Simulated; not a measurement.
# Ba2B2O6Mg, PBE: a self-consistent calculation at fixed positions

Program: an electronic-structure code (development build), plane waves with its own PAW datasets. The cell is strained, with displaced atoms. It was generated, and needn't be a real material.

## Input

Lengths are in Å, energies in eV and positions fractional. Keys for the starting density, mixing and convergence are left out.

```yaml
crystal:
  lattice:
    - [2.763616, 4.566403, 0.058847]
    - [-2.567168, 4.452983, -0.018625]
    - [0.014362, -2.982528, 5.417626]
  atoms:
    - { symbol: Ba, position: [0.262254, 0.161048, 0.66165] }
    - { symbol: Ba, position: [0.751952, 0.795896, 0.330401] }
    - { symbol: B, position: [0.396001, 0.430811, 0.211521] }
    - { symbol: B, position: [0.585169, 0.594543, 0.772446] }
    - { symbol: O, position: [0.248441, 0.723015, 0.234195] }
    - { symbol: O, position: [0.240686, 0.236227, 0.204405] }
    - { symbol: O, position: [0.718361, 0.24639, 0.237489] }
    - { symbol: O, position: [0.760719, 0.311502, 0.788578] }
    - { symbol: O, position: [0.278782, 0.751989, 0.761331] }
    - { symbol: O, position: [0.74728, 0.724926, 0.764141] }
    - { symbol: Mg, position: [0.979332, 0.028965, 0.009932] }
kpoints:
  mp_grid: { grid: [4, 4, 4], shift: [0.5, 0.5, 0.5] }
magnetization:
  spin_polarized: false
scf:
  occupations: { method: fermi_dirac }
  lower_state_search: "off"
hamiltonian:
  pseudopotentials: { kind: paw }
  xc: pbe
basis:
  ecutwfc: 420
```

## Result

- Free energy: -17552.6247 eV per cell, -1595.6932 eV per atom (its zero depends on the PAW datasets)
- Energy extrapolated to zero smearing: -17552.6247 eV per cell
- Valence electrons: 72
- k-points at the start of the run: 32
- Spin: not polarised

Electrons near each atom are the smooth valence density's integral over a sphere (radii in Å: Ba 1.40, B 1.15, O 0.95, Mg 1.40). The spheres may overlap, only waves up to 11 Å⁻¹ are summed, and the values aren't ionic charges.

| Atom | Electrons |
|---|---|
| Ba 1 | 7.52 |
| Ba 2 | 7.46 |
| B 3 | 4.79 |
| B 4 | 5.64 |
| O 5 | 5.97 |
| O 6 | 5.79 |
| O 7 | 5.82 |
| O 8 | 5.95 |
| O 9 | 5.86 |
| O 10 | 5.92 |
| Mg 11 | 9.92 |

Long-wave Fourier components of the smooth valence density, as the integral over the cell of the density times exp(-iG·r), in electrons:

| h k l | d, Å | Re | Im |
|---|---|---|---|
| 0 0 1 | 5.429 | 7.31 | -0.53 |
| 1 0 0 | 4.528 | 3.27 | 0.89 |
| 1 1 -1 | 4.335 | 1.75 | 0.28 |
| 0 1 0 | 4.316 | 6.39 | -0.38 |
| 1 0 -1 | 4.003 | 10.5 | 1.95 |
| 0 1 -1 | 3.974 | 8.88 | -1.60 |
| 1 1 0 | 3.956 | 9.40 | -4.24 |
| 1 0 1 | 3.116 | 2.84 | -0.06 |
| 1 1 -2 | 3.009 | 1.03 | 0.50 |
| 0 1 1 | 2.989 | -0.43 | -4.60 |
| 0 0 2 | 2.715 | -22.1 | -1.65 |
| 2 1 -1 | 2.666 | 5.77 | -0.72 |
| 0 1 -2 | 2.665 | 15.8 | -0.74 |
| 1 -1 0 | 2.663 | 4.81 | 0.14 |

This state isn't known to be the ground state.
